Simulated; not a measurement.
# Si6PtMn, r2SCAN: a self-consistent calculation at fixed positions

Program: an electronic-structure code (development build), plane waves with its own PAW datasets. The cell is a known structure type with other elements put in, at an estimated volume. It was generated, and needn't be a real material.

## Input

Lengths are in Å, energies in eV and positions fractional. Keys for the starting density, mixing and convergence are left out.

```yaml
crystal:
  lattice:
    - [5.66122, 0.0, 0.0]
    - [-2.83061, 4.902761, 0.0]
    - [0.0, -3.268503, 5.275645]
  atoms:
    - { symbol: Si, position: [0.239, 0.888, 0.76] }
    - { symbol: Si, position: [0.872, 0.111, 0.76] }
    - { symbol: Si, position: [0.649, 0.521, 0.76] }
    - { symbol: Si, position: [0.761, 0.112, 0.24] }
    - { symbol: Si, position: [0.128, 0.889, 0.24] }
    - { symbol: Si, position: [0.351, 0.479, 0.24] }
    - { symbol: Pt, position: [0.0, 0.0, 0.0] }
    - { symbol: Mn, position: [0.5, 0.0, 0.5] }
kpoints:
  mp_grid: { grid: [4, 4, 4], shift: [0.0, 0.0, 0.0] }
magnetization:
  spin_polarized: false
scf:
  occupations: { method: tetrahedron }
  lower_state_search: "off"
hamiltonian:
  pseudopotentials: { kind: paw }
  xc: r2scan
basis:
  ecutwfc: 500
```

## Result

- Free energy: -20265.4900 eV per cell, -2533.1862 eV per atom (its zero depends on the PAW datasets)
- Valence electrons: 57
- k-points at the start of the run: 14
- Spin: not polarised

Electrons near each atom are the smooth valence density's integral over a sphere (radii in Å: Si 1.40, Pt 1.40, Mn 1.40). The spheres may overlap, only waves up to 11 Å⁻¹ are summed, and the values aren't ionic charges.

| Atom | Electrons |
|---|---|
| Si 1 | 3.65 |
| Si 2 | 3.65 |
| Si 3 | 3.65 |
| Si 4 | 3.65 |
| Si 5 | 3.65 |
| Si 6 | 3.65 |
| Pt 7 | 18.69 |
| Mn 8 | 15.41 |

Long-wave Fourier components of the smooth valence density, as its integral over the cell times exp(-iG·r), in electrons:

| h k l | d, Å | Re | Im |
|---|---|---|---|
| 0 0 1 | 5.276 | 2.74 | 0.00 |
| 0 1 -1 | 4.683 | 2.23 | 0.00 |
| 1 0 0 | 4.683 | 2.23 | 0.00 |
| 1 -1 0 | 4.683 | 2.23 | 0.00 |
| 0 1 0 | 4.168 | 28.2 | 0.00 |
| 1 0 -1 | 4.168 | 28.2 | 0.00 |
| 1 -1 1 | 4.168 | 28.2 | 0.00 |
| 1 0 1 | 3.079 | 20.8 | 0.00 |
| 1 -1 -1 | 3.079 | 20.8 | 0.00 |
| 0 1 -2 | 3.079 | 20.8 | 0.00 |
| 1 1 -1 | 2.831 | 18.2 | 0.00 |
| 1 -2 1 | 2.831 | 18.2 | 0.00 |
| 2 -1 0 | 2.831 | 18.2 | 0.00 |
| 0 1 1 | 2.659 | -0.08 | 0.00 |

This state isn't known to be the ground state.
